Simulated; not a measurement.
# In3Ce3Pd3, PBE: a self-consistent calculation at fixed positions

Program: an electronic-structure code (development build), plane waves with its own PAW datasets. The cell matches entry 2203669 of the Crystallography Open Database, at 0.969 times its volume per atom.

## Input

Lengths are in Å, energies in eV and positions fractional. Keys for the starting density, mixing and convergence are left out.

```yaml
crystal:
  lattice:
    - [7.62387794, 0.0, 0.0]
    - [-3.81193897, 6.6024687, 0.0]
    - [0.0, 0.0, 3.97740867]
  atoms:
    - { symbol: In, position: [0.2487, 0.0, 0.5] }
    - { symbol: In, position: [0.7513, 0.7513, 0.5] }
    - { symbol: In, position: [0.0, 0.2487, 0.5] }
    - { symbol: Ce, position: [0.5868, 0.0, 0.0] }
    - { symbol: Ce, position: [0.4132, 0.4132, 0.0] }
    - { symbol: Ce, position: [0.0, 0.5868, 0.0] }
    - { symbol: Pd, position: [0.3333, 0.6667, 0.5] }
    - { symbol: Pd, position: [0.6667, 0.3333, 0.5] }
    - { symbol: Pd, position: [0.0, 0.0, 0.0] }
kpoints:
  mp_grid: { grid: [3, 3, 5], shift: [0.0, 0.0, 0.5] }
magnetization:
  spin_polarized: true
scf:
  occupations: { method: fermi_dirac }
hamiltonian:
  pseudopotentials: { kind: paw }
  xc: pbe
basis:
  ecutwfc: 420
```

## Result

- Free energy: -57445.4943 eV per cell, -6382.8327 eV per atom (its zero depends on the PAW datasets)
- Energy extrapolated to zero smearing: -57445.1961 eV per cell
- Valence electrons: 129
- k-points at the start of the run: 12
- Spin: collinear
- Total spin moment of the cell: about 1.6 μB

Electrons near each atom are the smooth valence density's integral over a sphere (radii in Å: In 1.40, Ce 1.40, Pd 1.40). The spheres may overlap, only waves up to 11 Å⁻¹ are summed, and the values aren't ionic charges. The spin moments are the program's own, from other spheres that don't overlap.

| Atom | Electrons | Spin moment, μB |
|---|---|---|
| In 1 | 11.62 | 0.00 |
| In 2 | 11.62 | 0.00 |
| In 3 | 11.62 | 0.00 |
| Ce 4 | 9.36 | 0.52 |
| Ce 5 | 9.36 | 0.52 |
| Ce 6 | 9.36 | 0.52 |
| Pd 7 | 17.37 | -0.02 |
| Pd 8 | 17.37 | -0.02 |
| Pd 9 | 17.44 | -0.01 |

Long-wave Fourier components of the smooth valence density, as its integral over the cell times exp(-iG·r), in electrons:

| h k l | d, Å | Re | Im |
|---|---|---|---|
| 1 -1 0 | 6.603 | 4.77 | 0.00 |
| 0 1 0 | 6.603 | 4.79 | 0.00 |
| 1 0 0 | 6.603 | 4.79 | 0.00 |
| 0 0 1 | 3.977 | -21.8 | 0.00 |
| 1 -2 0 | 3.812 | 24.0 | -5.73 |
| 2 -1 0 | 3.812 | 24.0 | 5.73 |
| 1 1 0 | 3.812 | 24.0 | -5.73 |
| 1 -1 1 | 3.407 | 13.2 | 0.00 |
| 1 -1 -1 | 3.407 | 13.2 | 0.00 |
| 0 1 1 | 3.407 | 13.2 | 0.00 |
| 0 1 -1 | 3.407 | 13.2 | 0.00 |
| 1 0 1 | 3.407 | 13.2 | 0.00 |
| 1 0 -1 | 3.407 | 13.2 | 0.00 |
| 2 -2 0 | 3.301 | 2.00 | 0.00 |

This state isn't known to be the ground state. An open f shell has many self-consistent states, and a run often ends in a higher one.
